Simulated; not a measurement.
# F6AuZn, a composed functional: a self-consistent calculation at fixed positions

Program: an electronic-structure code (development build), plane waves with its own PAW datasets. The cell is a known structure type with other elements put in, at an estimated volume, with no exact symmetry. It was generated, and needn't be a real material.

## Input

Lengths are in Å, energies in eV and positions fractional. Keys for the starting density, mixing and convergence are left out.

```yaml
crystal:
  lattice:
    - [2.42270215, 4.38772276, 0.01128979]
    - [-2.38569357, 4.36635621, 0.04890237]
    - [-0.04701022, -2.88598902, 4.49883264]
  atoms:
    - { symbol: F, position: [0.276891, 0.587062, 0.757398] }
    - { symbol: F, position: [0.902383, 0.232597, 0.763606] }
    - { symbol: F, position: [0.580869, 0.879585, 0.746626] }
    - { symbol: F, position: [0.723685, 0.435547, 0.252672] }
    - { symbol: F, position: [0.105691, 0.761616, 0.220125] }
    - { symbol: F, position: [0.427445, 0.056775, 0.200413] }
    - { symbol: Au, position: [0.978019, 0.055433, 0.050387] }
    - { symbol: Zn, position: [0.52655, 0.495926, 0.545582] }
kpoints:
  mp_grid: { grid: [5, 5, 4], shift: [0.5, 0.0, 0.5] }
magnetization:
  spin_polarized: false
scf:
  occupations: { method: fermi_dirac }
  lower_state_search: "off"
hamiltonian:
  pseudopotentials: { kind: paw }
  xc: { exchange: r2scan, correlation: pbesol }
basis:
  ecutwfc: 500
```

## Result

- Free energy: -21368.5760 eV per cell, -2671.0720 eV per atom (its zero depends on the PAW datasets)
- Energy extrapolated to zero smearing: -21368.5188 eV per cell
- Valence electrons: 73
- k-points at the start of the run: 50
- Spin: not polarised

Electrons near each atom are the smooth valence density's integral over a sphere (radii in Å: F 0.96, Au 1.40, Zn 1.40). The spheres may overlap, only waves up to 11 Å⁻¹ are summed, and the values aren't ionic charges.

| Atom | Electrons |
|---|---|
| F 1 | 6.74 |
| F 2 | 6.83 |
| F 3 | 6.75 |
| F 4 | 6.84 |
| F 5 | 6.88 |
| F 6 | 6.71 |
| Au 7 | 18.79 |
| Zn 8 | 12.32 |

Long-wave Fourier components of the smooth valence density, as its integral over the cell times exp(-iG·r), in electrons:

| h k l | d, Å | Re | Im |
|---|---|---|---|
| 0 0 1 | 4.518 | 8.25 | -1.25 |
| 1 1 -1 | 4.148 | 3.94 | 0.12 |
| 0 1 0 | 4.034 | 4.12 | -2.06 |
| 1 0 0 | 4.030 | 1.26 | 3.46 |
| 1 1 0 | 3.700 | 25.2 | -6.66 |
| 1 0 -1 | 3.599 | 21.0 | 5.08 |
| 0 1 -1 | 3.537 | 22.9 | 2.80 |
| 0 1 1 | 2.663 | 17.1 | -8.68 |
| 1 1 -2 | 2.661 | 11.5 | 7.06 |
| 1 0 1 | 2.636 | 16.1 | -6.55 |
| 2 1 -1 | 2.504 | 6.78 | 2.54 |
| 1 2 -1 | 2.485 | -2.19 | -1.61 |
| 1 -1 0 | 2.404 | 3.01 | 3.99 |
| 1 1 1 | 2.319 | 0.69 | -0.53 |

This state isn't known to be the ground state.
